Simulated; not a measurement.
# In4Au2Eu2, PBE: a self-consistent calculation at fixed positions

Program: an electronic-structure code (development build), plane waves with its own PAW datasets. The cell matches entry 7209385 of the Crystallography Open Database, at 1.037 times its volume per atom.

## Input

Lengths are in Å, energies in eV and positions fractional. Keys for the starting density, mixing and convergence are left out.

```yaml
crystal:
  lattice:
    - [2.36901523, 5.59484371, 0.0]
    - [2.36901523, -5.59484371, 0.0]
    - [0.0, 0.0, -7.62680187]
  atoms:
    - { symbol: In, position: [0.36364, 0.63636, 0.94763], spin: 0.0 }
    - { symbol: In, position: [0.63636, 0.36364, 0.44763], spin: 0.0 }
    - { symbol: In, position: [0.63636, 0.36364, 0.05237], spin: 0.0 }
    - { symbol: In, position: [0.36364, 0.63636, 0.55237], spin: 0.0 }
    - { symbol: Au, position: [0.78946, 0.21054, 0.75], spin: 0.0 }
    - { symbol: Au, position: [0.21054, 0.78946, 0.25], spin: 0.0 }
    - { symbol: Eu, position: [0.07593, 0.92407, 0.75], spin: 7.0 }
    - { symbol: Eu, position: [0.92407, 0.07593, 0.25], spin: 7.0 }
kpoints:
  mp_grid: { grid: [4, 4, 3], shift: [0.5, 0.5, 0.0] }
magnetization:
  spin_polarized: true
scf:
  occupations: { method: methfessel_paxton, width: 0.0281 }
hamiltonian:
  pseudopotentials: { kind: paw }
  xc: pbe
basis:
  ecutwfc: 420
```

## Result

- Free energy: -66227.4455 eV per cell, -8278.4307 eV per atom (its zero depends on the PAW datasets)
- Energy extrapolated to zero smearing: -66227.4457 eV per cell
- Valence electrons: 124
- k-points at the start of the run: 12
- Spin: collinear
- Total spin moment of the cell: about 14.0 μB

Electrons near each atom are the smooth valence density's integral over a sphere (radii in Å: In 1.40, Au 1.40, Eu 1.40). The spheres may overlap, only waves up to 11 Å⁻¹ are summed, and the values aren't ionic charges. The spin moments are the program's own, from other spheres that don't overlap.

| Atom | Electrons | Spin moment, μB |
|---|---|---|
| In 1 | 11.48 | -0.01 |
| In 2 | 11.48 | -0.01 |
| In 3 | 11.48 | -0.01 |
| In 4 | 11.48 | -0.01 |
| Au 5 | 17.86 | -0.01 |
| Au 6 | 17.86 | -0.01 |
| Eu 7 | 14.77 | 6.79 |
| Eu 8 | 14.77 | 6.79 |

Long-wave Fourier components of the smooth valence density, as its integral over the cell times exp(-iG·r), in electrons:

| h k l | d, Å | Re | Im |
|---|---|---|---|
| 1 -1 0 | 5.595 | -18.9 | 0.00 |
| 1 -1 1 | 4.511 | -6.36 | 0.00 |
| 1 -1 -1 | 4.511 | 6.36 | 0.00 |
| 0 1 0 | 4.363 | 3.96 | 0.00 |
| 1 0 0 | 4.363 | 3.96 | 0.00 |
| 0 0 2 | 3.813 | -22.5 | 0.00 |
| 0 1 1 | 3.787 | 7.63 | 0.00 |
| 0 1 -1 | 3.787 | -7.63 | 0.00 |
| 1 0 1 | 3.787 | -7.63 | 0.00 |
| 1 0 -1 | 3.787 | 7.63 | 0.00 |
| 1 -1 2 | 3.151 | 6.25 | 0.00 |
| 1 -1 -2 | 3.151 | 6.25 | 0.00 |
| 1 -2 0 | 2.931 | 12.0 | 0.00 |
| 2 -1 0 | 2.931 | 12.0 | 0.00 |

This state isn't known to be the ground state.
